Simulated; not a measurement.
# Cs2As2Cu2S6, PBE with spin-orbit coupling: a self-consistent calculation at fixed positions

Program: an electronic-structure code (development build), plane waves with its own PAW datasets. The cell is a known structure type with other elements put in, at an estimated volume. It was generated, and needn't be a real material.

## Input

Lengths are in Å, energies in eV and positions fractional. Keys for the starting density, mixing and convergence are left out.

```yaml
crystal:
  lattice:
    - [3.922154, 0.0, 0.0]
    - [1.961077, -7.438923, 0.0]
    - [0.0, 0.0, -10.125506]
  atoms:
    - { symbol: Cs, position: [0.74058, 0.51884, 0.75] }
    - { symbol: Cs, position: [0.25942, 0.48116, 0.25] }
    - { symbol: As, position: [0.0, 0.0, 0.0] }
    - { symbol: As, position: [0.0, 0.0, 0.5] }
    - { symbol: Cu, position: [0.46459, 0.07082, 0.75] }
    - { symbol: Cu, position: [0.53541, 0.92918, 0.25] }
    - { symbol: S, position: [0.05358, 0.89284, 0.75] }
    - { symbol: S, position: [0.94642, 0.10716, 0.25] }
    - { symbol: S, position: [0.38467, 0.23066, 0.94237] }
    - { symbol: S, position: [0.61533, 0.76934, 0.44237] }
    - { symbol: S, position: [0.61533, 0.76934, 0.05763] }
    - { symbol: S, position: [0.38467, 0.23066, 0.55763] }
kpoints:
  mp_grid: { grid: [5, 3, 2], shift: [0.5, 0.0, 0.5] }
magnetization:
  noncollinear: true
  spin_orbit: true
scf:
  occupations: { method: fermi_dirac }
hamiltonian:
  pseudopotentials: { kind: paw_fr }
  xc: pbe
basis:
  ecutwfc: 420
```

## Result

- Free energy: -39730.5169 eV per cell, -3310.8764 eV per atom (its zero depends on the PAW datasets)
- Energy extrapolated to zero smearing: -39730.3360 eV per cell
- Valence electrons: 122
- k-points at the start of the run: 8
- Spin: spinor wavefunctions, with every site's spin moment under 0.01 μB

Electrons near each atom are the smooth valence density's integral over a sphere (radii in Å: Cs 1.40, As 1.40, Cu 1.40, S 1.32). The spheres may overlap, only waves up to 11 Å⁻¹ are summed, and the values aren't ionic charges.

| Atom | Electrons |
|---|---|
| Cs 1 | 6.71 |
| Cs 2 | 6.71 |
| As 3 | 13.63 |
| As 4 | 13.63 |
| Cu 5 | 18.71 |
| Cu 6 | 18.71 |
| S 7 | 5.29 |
| S 8 | 5.29 |
| S 9 | 5.23 |
| S 10 | 5.23 |
| S 11 | 5.23 |
| S 12 | 5.23 |

Long-wave Fourier components of the smooth valence density, as its integral over the cell times exp(-iG·r), in electrons:

| h k l | d, Å | Re | Im |
|---|---|---|---|
| 0 1 0 | 7.439 | 56.4 | 0.00 |
| 0 1 1 | 5.995 | 14.4 | 0.00 |
| 0 1 -1 | 5.995 | -14.4 | 0.00 |
| 0 0 2 | 5.063 | -16.1 | 0.00 |
| 0 1 2 | 4.185 | -0.94 | 0.00 |
| 0 1 -2 | 4.185 | -0.94 | 0.00 |
| 1 0 0 | 3.793 | -13.1 | 0.00 |
| 1 1 0 | 3.793 | -13.1 | 0.00 |
| 0 2 0 | 3.720 | 38.1 | 0.00 |
| 1 0 1 | 3.552 | 4.20 | 0.00 |
| 1 0 -1 | 3.552 | -4.20 | 0.00 |
| 1 1 1 | 3.552 | -4.20 | 0.00 |
| 1 1 -1 | 3.552 | 4.20 | 0.00 |
| 0 2 1 | 3.491 | 20.5 | 0.00 |

This state isn't known to be the ground state.
